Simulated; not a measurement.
# Hg2In4Be8, revPBE: a self-consistent calculation at fixed positions

Program: an electronic-structure code (development build), plane waves with its own PAW datasets. The cell is a known structure type with other elements put in, at an estimated volume. It was generated, and needn't be a real material.

## Input

Lengths are in Å, energies in eV and positions fractional. Keys for the starting density, mixing and convergence are left out.

```yaml
crystal:
  lattice:
    - [0.0, 4.743266, 4.743266]
    - [4.743266, 0.0, 4.743266]
    - [4.743266, 4.743266, 0.0]
  atoms:
    - { symbol: Hg, position: [0.0, 0.0, 0.0] }
    - { symbol: Hg, position: [0.25, 0.25, 0.25] }
    - { symbol: In, position: [0.625, 0.625, 0.625] }
    - { symbol: In, position: [0.125, 0.625, 0.625] }
    - { symbol: In, position: [0.625, 0.625, 0.125] }
    - { symbol: In, position: [0.625, 0.125, 0.625] }
    - { symbol: Be, position: [0.388, 0.388, 0.388] }
    - { symbol: Be, position: [0.414, 0.862, 0.862] }
    - { symbol: Be, position: [0.388, 0.388, 0.836] }
    - { symbol: Be, position: [0.862, 0.414, 0.862] }
    - { symbol: Be, position: [0.836, 0.388, 0.388] }
    - { symbol: Be, position: [0.862, 0.862, 0.862] }
    - { symbol: Be, position: [0.388, 0.836, 0.388] }
    - { symbol: Be, position: [0.862, 0.862, 0.414] }
kpoints:
  mp_grid: { grid: [4, 4, 4], shift: [0.0, 0.0, 0.0] }
magnetization:
  spin_polarized: false
scf:
  occupations: { method: fermi_dirac }
  lower_state_search: "off"
hamiltonian:
  pseudopotentials: { kind: paw }
  xc: revpbe
basis:
  ecutwfc: 420
```

## Result

- Free energy: -50790.9387 eV per cell, -3627.9242 eV per atom (its zero depends on the PAW datasets)
- Energy extrapolated to zero smearing: -50790.8010 eV per cell
- Valence electrons: 108
- k-points at the start of the run: 8
- Spin: not polarised

Electrons near each atom are the smooth valence density's integral over a sphere (radii in Å: Hg 1.40, In 1.40, Be 1.31). The spheres may overlap, only waves up to 11 Å⁻¹ are summed, and the values aren't ionic charges.

| Atom | Electrons |
|---|---|
| Hg 1 | 18.82 |
| Hg 2 | 18.82 |
| In 3 | 12.08 |
| In 4 | 12.08 |
| In 5 | 12.08 |
| In 6 | 12.08 |
| Be 7 | 2.22 |
| Be 8 | 2.22 |
| Be 9 | 2.22 |
| Be 10 | 2.22 |
| Be 11 | 2.22 |
| Be 12 | 2.22 |
| Be 13 | 2.22 |
| Be 14 | 2.22 |

Long-wave Fourier components of the smooth valence density, as its integral over the cell times exp(-iG·r), in electrons:

| h k l | d, Å | Re | Im |
|---|---|---|---|
| 0 0 1 | 5.477 | 0.91 | -0.91 |
| 0 1 0 | 5.477 | 0.91 | -0.91 |
| 1 0 0 | 5.477 | 0.91 | -0.91 |
| 1 1 1 | 5.477 | 0.91 | 0.91 |
| 0 1 -1 | 3.354 | 27.3 | 0.00 |
| 1 0 -1 | 3.354 | 27.3 | 0.00 |
| 1 1 2 | 3.354 | 27.3 | 0.00 |
| 1 -1 0 | 3.354 | 27.3 | 0.00 |
| 1 2 1 | 3.354 | 27.3 | 0.00 |
| 2 1 1 | 3.354 | 27.3 | 0.00 |
| 0 1 2 | 2.860 | 22.0 | 22.0 |
| 0 2 1 | 2.860 | 22.0 | 22.0 |
| 1 0 2 | 2.860 | 22.0 | 22.0 |
| 1 1 -1 | 2.860 | 22.0 | -22.0 |

This state isn't known to be the ground state.
